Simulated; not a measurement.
# Be17O18, r2SCAN: a self-consistent calculation at fixed positions

Program: an electronic-structure code (development build), plane waves with its own PAW datasets. The cell is a crystal's, with a point defect. It was generated, and needn't be a real material.

## Input

Lengths are in Å, energies in eV and positions fractional. Keys for the starting density, mixing and convergence are left out.

```yaml
crystal:
  lattice:
    - [8.12691096, 0.0, 0.0]
    - [-4.06345548, 7.03811134, 0.0]
    - [0.0, 0.0, 4.37498707]
  atoms:
    - { symbol: Be, position: [0.111111111, 0.222222222, 0.0] }
    - { symbol: Be, position: [0.111111111, 0.555555556, 0.0] }
    - { symbol: Be, position: [0.444444444, 0.888888889, 0.0] }
    - { symbol: Be, position: [0.444444444, 0.222222222, 0.0] }
    - { symbol: Be, position: [0.444444444, 0.555555556, 0.0] }
    - { symbol: Be, position: [0.777777778, 0.888888889, 0.0] }
    - { symbol: Be, position: [0.777777778, 0.222222222, 0.0] }
    - { symbol: Be, position: [0.777777778, 0.555555556, 0.0] }
    - { symbol: Be, position: [0.222222222, 0.777777778, 0.5] }
    - { symbol: Be, position: [0.222222222, 0.111111111, 0.5] }
    - { symbol: Be, position: [0.222222222, 0.444444444, 0.5] }
    - { symbol: Be, position: [0.555555556, 0.777777778, 0.5] }
    - { symbol: Be, position: [0.555555556, 0.111111111, 0.5] }
    - { symbol: Be, position: [0.555555556, 0.444444444, 0.5] }
    - { symbol: Be, position: [0.888888889, 0.777777778, 0.5] }
    - { symbol: Be, position: [0.888888889, 0.111111111, 0.5] }
    - { symbol: Be, position: [0.888888889, 0.444444444, 0.5] }
    - { symbol: O, position: [0.111111111, 0.888888889, 0.375681585], spin: 0.5 }
    - { symbol: O, position: [0.111111111, 0.222222222, 0.379] }
    - { symbol: O, position: [0.111111111, 0.555555556, 0.379] }
    - { symbol: O, position: [0.444444444, 0.888888889, 0.379] }
    - { symbol: O, position: [0.444444444, 0.222222222, 0.379] }
    - { symbol: O, position: [0.444444444, 0.555555556, 0.379] }
    - { symbol: O, position: [0.777777778, 0.888888889, 0.379] }
    - { symbol: O, position: [0.777777778, 0.222222222, 0.379] }
    - { symbol: O, position: [0.777777778, 0.555555556, 0.379] }
    - { symbol: O, position: [0.221245279, 0.778754721, 0.880063891], spin: 0.5 }
    - { symbol: O, position: [0.221245279, 0.109157224, 0.880063891], spin: 0.5 }
    - { symbol: O, position: [0.222222222, 0.444444444, 0.879] }
    - { symbol: O, position: [0.555555556, 0.777777778, 0.879] }
    - { symbol: O, position: [0.555555556, 0.111111111, 0.879] }
    - { symbol: O, position: [0.555555556, 0.444444444, 0.879] }
    - { symbol: O, position: [0.890842776, 0.778754721, 0.880063891], spin: 0.5 }
    - { symbol: O, position: [0.888888889, 0.111111111, 0.879] }
    - { symbol: O, position: [0.888888889, 0.444444444, 0.879] }
kpoints:
  mp_grid: { grid: [3, 3, 4], shift: [0.0, 0.0, 0.0] }
magnetization:
  spin_polarized: true
scf:
  occupations: { method: fermi_dirac, width: 0.011 }
hamiltonian:
  pseudopotentials: { kind: paw }
  xc: r2scan
basis:
  ecutwfc: 500
```

## Result

- Free energy: -11871.6558 eV per cell, -339.1902 eV per atom (its zero depends on the PAW datasets)
- Energy extrapolated to zero smearing: -11871.6551 eV per cell
- Valence electrons: 142
- k-points at the start of the run: 10
- Spin: collinear
- Total spin moment of the cell: about 2.0 μB

Electrons near each atom are the smooth valence density's integral over a sphere (radii in Å: Be 1.31, O 0.95). The spheres may overlap, only waves up to 11 Å⁻¹ are summed, and the values aren't ionic charges. The spin moments are the program's own, from other spheres that don't overlap.

| Atom | Electrons | Spin moment, μB |
|---|---|---|
| Be 1 | 4.32 | 0.00 |
| Be 2 | 4.32 | 0.00 |
| Be 3 | 4.32 | 0.00 |
| Be 4 | 4.32 | 0.00 |
| Be 5 | 4.36 | 0.00 |
| Be 6 | 4.32 | 0.00 |
| Be 7 | 4.36 | 0.00 |
| Be 8 | 4.32 | 0.00 |
| Be 9 | 4.28 | 0.00 |
| Be 10 | 4.28 | 0.00 |
| Be 11 | 4.36 | 0.00 |
| Be 12 | 4.36 | 0.00 |
| Be 13 | 4.35 | 0.00 |
| Be 14 | 4.36 | 0.00 |
| Be 15 | 4.28 | 0.00 |
| Be 16 | 4.35 | 0.00 |
| Be 17 | 4.35 | 0.00 |
| O 18 | 5.68 | 0.52 |
| O 19 | 5.96 | 0.01 |
| O 20 | 5.96 | 0.01 |
| O 21 | 5.96 | 0.01 |
| O 22 | 5.96 | 0.01 |
| O 23 | 5.97 | 0.00 |
| O 24 | 5.96 | 0.01 |
| O 25 | 5.97 | 0.00 |
| O 26 | 5.96 | 0.01 |
| O 27 | 5.76 | 0.32 |
| O 28 | 5.76 | 0.32 |
| O 29 | 5.96 | 0.04 |
| O 30 | 5.96 | 0.04 |
| O 31 | 5.97 | 0.00 |
| O 32 | 5.96 | 0.04 |
| O 33 | 5.76 | 0.32 |
| O 34 | 5.97 | 0.00 |
| O 35 | 5.97 | 0.00 |

Long-wave Fourier components of the smooth valence density, as its integral over the cell times exp(-iG·r), in electrons:

| h k l | d, Å | Re | Im |
|---|---|---|---|
| 0 1 0 | 7.038 | -1.06 | -0.99 |
| 1 0 0 | 7.038 | -1.06 | 0.99 |
| 1 -1 0 | 7.038 | -0.32 | 1.42 |
| 0 0 1 | 4.375 | -0.85 | -0.18 |
| 1 1 0 | 4.064 | -0.86 | 0.00 |
| 1 -2 0 | 4.064 | 0.43 | 0.74 |
| 2 -1 0 | 4.064 | 0.43 | 0.74 |
| 0 1 1 | 3.716 | -0.34 | -0.36 |
| 0 1 -1 | 3.716 | -0.45 | -0.42 |
| 1 0 1 | 3.716 | -0.45 | 0.42 |
| 1 0 -1 | 3.716 | -0.34 | 0.36 |
| 1 -1 1 | 3.716 | -0.15 | 0.47 |
| 1 -1 -1 | 3.716 | -0.14 | 0.60 |
| 0 2 0 | 3.519 | 0.10 | -0.74 |

This state isn't known to be the ground state.
